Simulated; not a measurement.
# Ca2O2Pt, a composed functional: a self-consistent calculation at fixed positions

Program: an electronic-structure code (development build), plane waves with its own PAW datasets. The cell is a known structure type with other elements put in, at an estimated volume. It was generated, and needn't be a real material.

## Input

Lengths are in Å, energies in eV and positions fractional. Keys for the starting density, mixing and convergence are left out.

```yaml
crystal:
  lattice:
    - [0.0, 3.223719, 0.0]
    - [4.73894, 0.0, 0.0]
    - [2.36947, 1.61186, -4.954957]
  atoms:
    - { symbol: Ca, position: [0.32, 0.32, 0.36] }
    - { symbol: Ca, position: [0.68, 0.68, 0.64] }
    - { symbol: O, position: [0.36, 0.86, 0.28] }
    - { symbol: O, position: [0.64, 0.14, 0.72] }
    - { symbol: Pt, position: [0.0, 0.0, 0.0] }
kpoints:
  mp_grid: { grid: [6, 4, 4], shift: [0.0, 0.0, 0.0] }
magnetization:
  spin_polarized: false
scf:
  occupations: { method: fermi_dirac, width: 0.0333 }
  lower_state_search: "off"
hamiltonian:
  pseudopotentials: { kind: paw }
  xc: { exchange: { b88: 0.26, rpw86: 0.74 }, correlation: pbesol }
basis:
  ecutwfc: 420
```

## Result

- Free energy: -17426.1138 eV per cell, -3485.2228 eV per atom (its zero depends on the PAW datasets)
- Energy extrapolated to zero smearing: -17426.1043 eV per cell
- Valence electrons: 50
- k-points at the start of the run: 34
- Spin: not polarised

Electrons near each atom are the smooth valence density's integral over a sphere (radii in Å: Ca 1.40, O 0.95, Pt 1.40). The spheres may overlap, only waves up to 11 Å⁻¹ are summed, and the values aren't ionic charges.

| Atom | Electrons |
|---|---|
| Ca 1 | 8.66 |
| Ca 2 | 8.66 |
| O 3 | 5.70 |
| O 4 | 5.70 |
| Pt 5 | 17.07 |

Long-wave Fourier components of the smooth valence density, as its integral over the cell times exp(-iG·r), in electrons:

| h k l | d, Å | Re | Im |
|---|---|---|---|
| 0 0 1 | 4.955 | 2.96 | 0.00 |
| 0 1 0 | 4.275 | 14.3 | 0.00 |
| 0 1 1 | 4.275 | 14.3 | 0.00 |
| 1 0 0 | 3.066 | 0.58 | 0.00 |
| 1 0 1 | 3.066 | 0.58 | 0.00 |
| 0 1 2 | 2.710 | 12.3 | 0.00 |
| 0 1 -1 | 2.710 | 12.3 | 0.00 |
| 1 1 1 | 2.666 | 11.5 | 0.00 |
| 1 -1 0 | 2.666 | 11.5 | 0.00 |
| 0 0 2 | 2.478 | -0.05 | 0.00 |
| 0 2 1 | 2.369 | 24.4 | 0.00 |
| 1 1 0 | 2.347 | 3.96 | 0.00 |
| 1 1 2 | 2.347 | 3.96 | 0.00 |
| 1 -1 1 | 2.347 | 3.96 | 0.00 |

This state isn't known to be the ground state.
